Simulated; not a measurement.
# Ho2Ag2Sn2, PBE: a self-consistent calculation at fixed positions

Program: an electronic-structure code (development build), plane waves with its own PAW datasets. The cell matches entry 7209338 of the Crystallography Open Database, at 0.987 times its volume per atom.

## Input

Lengths are in Å, energies in eV and positions fractional. Keys for the starting density, mixing and convergence are left out.

```yaml
crystal:
  lattice:
    - [2.325481, 4.027851, 0.0]
    - [-2.325481, 4.027851, 0.0]
    - [0.0, 0.0, 7.284052]
  atoms:
    - { symbol: Ho, position: [0.0, 0.0, 0.0] }
    - { symbol: Ho, position: [0.0, 0.0, 0.5] }
    - { symbol: Ag, position: [0.3333, 0.3334, 0.6907] }
    - { symbol: Ag, position: [0.6666, 0.6667, 0.1907] }
    - { symbol: Sn, position: [0.3333, 0.3334, 0.2802] }
    - { symbol: Sn, position: [0.6666, 0.6667, 0.7802] }
kpoints:
  mp_grid: { grid: [5, 5, 3], shift: [0.0, 0.0, 0.0] }
magnetization:
  spin_polarized: false
scf:
  occupations: { method: fermi_dirac }
  lower_state_search: "off"
hamiltonian:
  pseudopotentials: { kind: paw }
  xc: pbe
basis:
  ecutwfc: 420
```

## Result

- Free energy: -49866.6057 eV per cell, -8311.1009 eV per atom (its zero depends on the PAW datasets)
- Energy extrapolated to zero smearing: -49865.8978 eV per cell
- Valence electrons: 108
- k-points at the start of the run: 24
- Spin: not polarised

Electrons near each atom are the smooth valence density's integral over a sphere (radii in Å: Ho 1.40, Ag 1.40, Sn 1.40). The spheres may overlap, only waves up to 11 Å⁻¹ are summed, and the values aren't ionic charges.

| Atom | Electrons |
|---|---|
| Ho 1 | 18.96 |
| Ho 2 | 18.96 |
| Ag 3 | 18.22 |
| Ag 4 | 18.22 |
| Sn 5 | 12.42 |
| Sn 6 | 12.42 |

Long-wave Fourier components of the smooth valence density, as its integral over the cell times exp(-iG·r), in electrons:

| h k l | d, Å | Re | Im |
|---|---|---|---|
| 0 1 0 | 4.028 | 6.90 | 0.01 |
| 1 0 0 | 4.028 | 6.90 | -0.01 |
| 1 1 0 | 4.028 | 6.92 | 0.00 |
| 0 0 2 | 3.642 | -8.07 | -12.3 |
| 0 1 1 | 3.525 | 6.80 | 11.9 |
| 0 1 -1 | 3.525 | -6.79 | 11.9 |
| 1 0 1 | 3.525 | 6.79 | 11.9 |
| 1 0 -1 | 3.525 | -6.80 | 11.9 |
| 1 1 1 | 3.525 | -6.80 | -11.9 |
| 1 1 -1 | 3.525 | 6.80 | -11.9 |
| 0 1 2 | 2.701 | 40.6 | 5.09 |
| 0 1 -2 | 2.701 | 40.6 | -5.10 |
| 1 0 2 | 2.701 | 40.6 | 5.10 |
| 1 0 -2 | 2.701 | 40.6 | -5.09 |

This state isn't known to be the ground state.
